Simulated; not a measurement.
# LaO6Co2, r2SCAN +U: a self-consistent calculation at fixed positions

Program: an electronic-structure code (development build), plane waves with its own PAW datasets. The cell is a crystal's, with a point defect. It was generated, and needn't be a real material.

## Input

Lengths are in Å, energies in eV and positions fractional. Keys for the starting density, mixing and convergence are left out.

```yaml
crystal:
  lattice:
    - [5.391923, 0.006926, -0.012661]
    - [2.620931, 4.720668, 0.008436]
    - [2.606387, 1.557722, 4.461435]
  atoms:
    - { symbol: La, position: [0.733477, 0.773844, 0.724641] }
    - { symbol: O, position: [0.196113, 0.311323, 0.754136] }
    - { symbol: O, position: [0.748321, 0.205596, 0.292304] }
    - { symbol: O, position: [0.302287, 0.768031, 0.19373] }
    - { symbol: O, position: [0.805127, 0.687225, 0.248813] }
    - { symbol: O, position: [0.233743, 0.818218, 0.697731] }
    - { symbol: O, position: [0.715646, 0.251027, 0.785255] }
    - { symbol: Co, position: [0.021755, 0.978858, 0.998719] }
    - { symbol: Co, position: [0.482688, 0.497132, 0.503669] }
kpoints:
  mp_grid: { grid: [4, 4, 4], shift: [0.0, 0.0, 0.5] }
magnetization:
  spin_polarized: true
scf:
  occupations: { method: methfessel_paxton, width: 0.2284 }
hamiltonian:
  pseudopotentials: { kind: paw }
  xc: r2scan
  hubbard:
    projectors: all-electron-ortho-atomic
    sites: [{ species: Co, l: d, u_eff: 4.67 }]
    double_counting: amf
basis:
  ecutwfc: 500
```

## Result

- Free energy: -19940.7982 eV per cell, -2215.6442 eV per atom (its zero depends on the PAW datasets)
- Energy extrapolated to zero smearing: -19940.7996 eV per cell
- Valence electrons: 81
- k-points at the start of the run: 32
- Spin: collinear
- Total spin moment of the cell: about 3.0 μB

Electrons near each atom are the smooth valence density's integral over a sphere (radii in Å: La 1.40, O 0.95, Co 1.39). The spheres may overlap, only waves up to 11 Å⁻¹ are summed, and the values aren't ionic charges. The spin moments are the program's own, from other spheres that don't overlap.

| Atom | Electrons | Spin moment, μB |
|---|---|---|
| La 1 | 8.14 | -0.02 |
| O 2 | 5.61 | 0.44 |
| O 3 | 5.61 | 0.43 |
| O 4 | 5.68 | 0.30 |
| O 5 | 5.53 | 0.61 |
| O 6 | 5.64 | 0.37 |
| O 7 | 5.53 | 0.65 |
| Co 8 | 17.45 | 0.00 |
| Co 9 | 17.30 | -0.02 |

Long-wave Fourier components of the smooth valence density, as its integral over the cell times exp(-iG·r), in electrons:

| h k l | d, Å | Re | Im |
|---|---|---|---|
| 1 0 0 | 4.463 | 0.46 | 3.05 |
| 0 0 1 | 4.463 | -0.97 | 6.93 |
| 0 1 0 | 4.450 | 1.09 | 7.78 |
| 1 1 1 | 4.373 | -0.17 | -7.85 |
| 0 1 1 | 3.854 | 30.3 | 2.26 |
| 1 1 0 | 3.847 | 30.6 | 0.61 |
| 1 0 1 | 3.827 | 30.5 | -1.43 |
| 1 0 -1 | 2.747 | 17.8 | -1.51 |
| 1 -1 0 | 2.734 | 16.7 | -2.31 |
| 0 1 -1 | 2.731 | 17.6 | 1.18 |
| 1 2 1 | 2.699 | 19.4 | 2.55 |
| 1 1 2 | 2.698 | 18.6 | 1.32 |
| 2 1 1 | 2.695 | 18.7 | 3.16 |
| 1 -1 -1 | 2.339 | 0.50 | -6.28 |

A later search on this cell and these settings reached a state 3.9 meV per atom lower, so the state above isn't the ground state.
